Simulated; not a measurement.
# SnNiCa, r2SCAN: a self-consistent calculation at fixed positions

Program: an electronic-structure code (development build), plane waves with its own PAW datasets. The cell is a known structure type with other elements put in, then strained and with its atoms displaced. It was generated, and needn't be a real material.

## Input

Lengths are in Å, energies in eV and positions fractional. Keys for the starting density, mixing and convergence are left out.

```yaml
crystal:
  lattice:
    - [0.025073, 3.224886, 3.161998]
    - [3.347293, -0.087902, 3.274972]
    - [3.31421, 3.304778, -0.054819]
  atoms:
    - { symbol: Sn, position: [0.496001, 0.521207, 0.512235] }
    - { symbol: Ni, position: [0.044099, 0.028653, 0.950448] }
    - { symbol: Ca, position: [0.221564, 0.225016, 0.283691] }
kpoints:
  mp_grid: { grid: [5, 5, 5], shift: [0.0, 0.0, 0.0] }
magnetization:
  spin_polarized: false
scf:
  occupations: { method: tetrahedron }
  lower_state_search: "off"
hamiltonian:
  pseudopotentials: { kind: paw }
  xc: r2scan
basis:
  ecutwfc: 500
```

## Result

- Free energy: -13703.6115 eV per cell, -4567.8705 eV per atom (its zero depends on the PAW datasets)
- Valence electrons: 42
- k-points at the start of the run: 63
- Spin: not polarised

Electrons near each atom are the smooth valence density's integral over a sphere (radii in Å: Sn 1.40, Ni 1.38, Ca 1.40). The spheres may overlap, only waves up to 11 Å⁻¹ are summed, and the values aren't ionic charges.

| Atom | Electrons |
|---|---|
| Sn 1 | 12.30 |
| Ni 2 | 17.26 |
| Ca 3 | 8.76 |

Long-wave Fourier components of the smooth valence density, as its integral over the cell times exp(-iG·r), in electrons:

| h k l | d, Å | Re | Im |
|---|---|---|---|
| 0 1 0 | 3.890 | 6.17 | -8.06 |
| 0 0 1 | 3.838 | 3.16 | -1.13 |
| 1 1 1 | 3.752 | 4.48 | 6.14 |
| 1 0 0 | 3.714 | 5.90 | -10.7 |
| 0 1 1 | 3.318 | 16.7 | 0.38 |
| 1 0 1 | 3.305 | 16.9 | 0.26 |
| 1 1 0 | 3.242 | 15.6 | -9.19 |
| 0 1 -1 | 2.376 | 21.1 | -4.40 |
| 1 -1 0 | 2.344 | 22.5 | -0.07 |
| 1 1 2 | 2.340 | 22.2 | -0.06 |
| 1 2 1 | 2.340 | 21.4 | -4.54 |
| 1 0 -1 | 2.299 | 19.9 | -4.24 |
| 2 1 1 | 2.258 | 20.6 | -4.45 |
| 1 -1 1 | 2.024 | 4.48 | -1.74 |

This state isn't known to be the ground state.
